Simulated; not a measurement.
# BrLaO4Bi2, r2SCAN: a self-consistent calculation at fixed positions

Program: an electronic-structure code (development build), plane waves with its own PAW datasets. The cell is a known structure type with other elements put in, at an estimated volume, with no exact symmetry. It was generated, and needn't be a real material.

## Input

Lengths are in Å, energies in eV and positions fractional. Keys for the starting density, mixing and convergence are left out.

```yaml
crystal:
  lattice:
    - [3.73302578, -0.01949879, 0.13310615]
    - [-0.01949879, 3.78782548, -0.03556048]
    - [0.31466588, -0.08406578, 9.2797036]
  atoms:
    - { symbol: Br, position: [0.981653, 0.011241, 0.492528] }
    - { symbol: La, position: [0.016291, 0.984412, 0.998641] }
    - { symbol: O, position: [0.502942, 0.978658, 0.857819] }
    - { symbol: O, position: [0.027915, 0.499936, 0.849822] }
    - { symbol: O, position: [0.47964, 0.990859, 0.144529] }
    - { symbol: O, position: [0.024975, 0.524904, 0.140116] }
    - { symbol: Bi, position: [0.527364, 0.504892, 0.729747] }
    - { symbol: Bi, position: [0.475902, 0.502348, 0.264332] }
kpoints:
  mp_grid: { grid: [5, 5, 2], shift: [0.5, 0.5, 0.5] }
magnetization:
  spin_polarized: false
scf:
  occupations: { method: fermi_dirac }
  lower_state_search: "off"
hamiltonian:
  pseudopotentials: { kind: paw }
  xc: r2scan
basis:
  ecutwfc: 500
```

## Result

- Free energy: -36158.2196 eV per cell, -4519.7774 eV per atom (its zero depends on the PAW datasets)
- Energy extrapolated to zero smearing: -36158.2196 eV per cell
- Valence electrons: 72
- k-points at the start of the run: 25
- Spin: not polarised

Electrons near each atom are the smooth valence density's integral over a sphere (radii in Å: Br 1.40, La 1.40, O 0.95, Bi 1.40). The spheres may overlap, only waves up to 11 Å⁻¹ are summed, and the values aren't ionic charges.

| Atom | Electrons |
|---|---|
| Br 1 | 6.13 |
| La 2 | 8.70 |
| O 3 | 5.83 |
| O 4 | 5.83 |
| O 5 | 5.83 |
| O 6 | 5.84 |
| Bi 7 | 12.82 |
| Bi 8 | 12.82 |

Long-wave Fourier components of the smooth valence density, as its integral over the cell times exp(-iG·r), in electrons:

| h k l | d, Å | Re | Im |
|---|---|---|---|
| 0 0 1 | 9.261 | 14.8 | -0.11 |
| 0 0 2 | 4.631 | -14.6 | -0.34 |
| 0 1 0 | 3.787 | -9.32 | 2.45 |
| 1 0 0 | 3.726 | -9.16 | -2.12 |
| 1 0 1 | 3.543 | 0.14 | -2.25 |
| 0 1 -1 | 3.528 | 3.60 | 2.22 |
| 0 1 1 | 3.484 | 3.89 | 1.40 |
| 1 0 -1 | 3.377 | 6.61 | -2.46 |
| 0 0 3 | 3.087 | -10.4 | -0.65 |
| 1 0 2 | 3.007 | 22.0 | 0.93 |
| 0 1 -2 | 2.958 | 21.7 | -1.44 |
| 0 1 2 | 2.906 | 22.0 | 0.50 |
| 1 0 -2 | 2.809 | 20.1 | -0.34 |
| 1 -1 0 | 2.669 | 2.36 | 0.99 |

This state isn't known to be the ground state.
